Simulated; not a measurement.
# MgCl2O2H4, PBE: a self-consistent calculation at fixed positions

Program: an electronic-structure code (development build), plane waves with its own PAW datasets. The cell is a slab in vacuum. It was generated, and needn't be a real material.

## Input

Lengths are in Å, energies in eV and positions fractional. Keys for the starting density, mixing and convergence are left out.

```yaml
crystal:
  lattice:
    - [5.821694, 0.0, 0.0]
    - [-0.861483, 5.688906, 0.0]
    - [0.0, 0.0, 12.149163]
  atoms:
    - { symbol: Mg, position: [0.004915, 0.000419, 0.015787] }
    - { symbol: Cl, position: [0.276634, 0.274544, 0.150657] }
    - { symbol: Cl, position: [0.808822, 0.799934, 0.18574] }
    - { symbol: O, position: [0.24445, 0.762295, 0.013985] }
    - { symbol: O, position: [0.762284, 0.244496, 0.017358] }
    - { symbol: H, position: [0.490712, 0.834712, 0.28968] }
    - { symbol: H, position: [0.242481, 0.584102, 0.045084] }
    - { symbol: H, position: [0.58786, 0.240037, 0.045726] }
    - { symbol: H, position: [0.838493, 0.490671, 0.290259] }
kpoints:
  mp_grid: { grid: [3, 3, 1], shift: [0.0, 0.0, 0.0] }
magnetization:
  spin_polarized: false
scf:
  occupations: { method: fermi_dirac }
  lower_state_search: "off"
hamiltonian:
  pseudopotentials: { kind: paw }
  xc: pbe
basis:
  ecutwfc: 420
```

## Result

- Free energy: -5275.9250 eV per cell, -586.2139 eV per atom (its zero depends on the PAW datasets)
- Energy extrapolated to zero smearing: -5275.7905 eV per cell
- Valence electrons: 40
- k-points at the start of the run: 5
- Spin: not polarised

Electrons near each atom are the smooth valence density's integral over a sphere (radii in Å: Mg 1.40, Cl 1.28, O 0.95, H 0.66). The spheres may overlap, only waves up to 11 Å⁻¹ are summed, and the values aren't ionic charges.

| Atom | Electrons |
|---|---|
| Mg 1 | 8.84 |
| Cl 2 | 6.12 |
| Cl 3 | 5.95 |
| O 4 | 5.59 |
| O 5 | 5.60 |
| H 6 | 0.37 |
| H 7 | 0.78 |
| H 8 | 0.82 |
| H 9 | 0.37 |

Long-wave Fourier components of the smooth valence density, as its integral over the cell times exp(-iG·r), in electrons:

| h k l | d, Å | Re | Im |
|---|---|---|---|
| 0 0 1 | 12.149 | 29.4 | -16.2 |
| 0 0 2 | 6.075 | 13.7 | -14.2 |
| 1 0 0 | 5.756 | 9.22 | -0.47 |
| 0 1 0 | 5.689 | 8.98 | -0.12 |
| 1 0 1 | 5.202 | 9.33 | -3.53 |
| 1 0 -1 | 5.202 | 7.88 | -0.39 |
| 0 1 1 | 5.152 | 9.12 | -3.03 |
| 0 1 -1 | 5.152 | 7.91 | -0.31 |
| 1 -1 0 | 4.388 | 5.73 | -0.55 |
| 1 0 2 | 4.178 | 5.51 | -4.68 |
| 1 0 -2 | 4.178 | 8.82 | -0.39 |
| 0 1 2 | 4.152 | 5.30 | -4.31 |
| 0 1 -2 | 4.152 | 9.32 | -0.29 |
| 1 -1 1 | 4.127 | 1.06 | -7.78 |

This state isn't known to be the ground state.
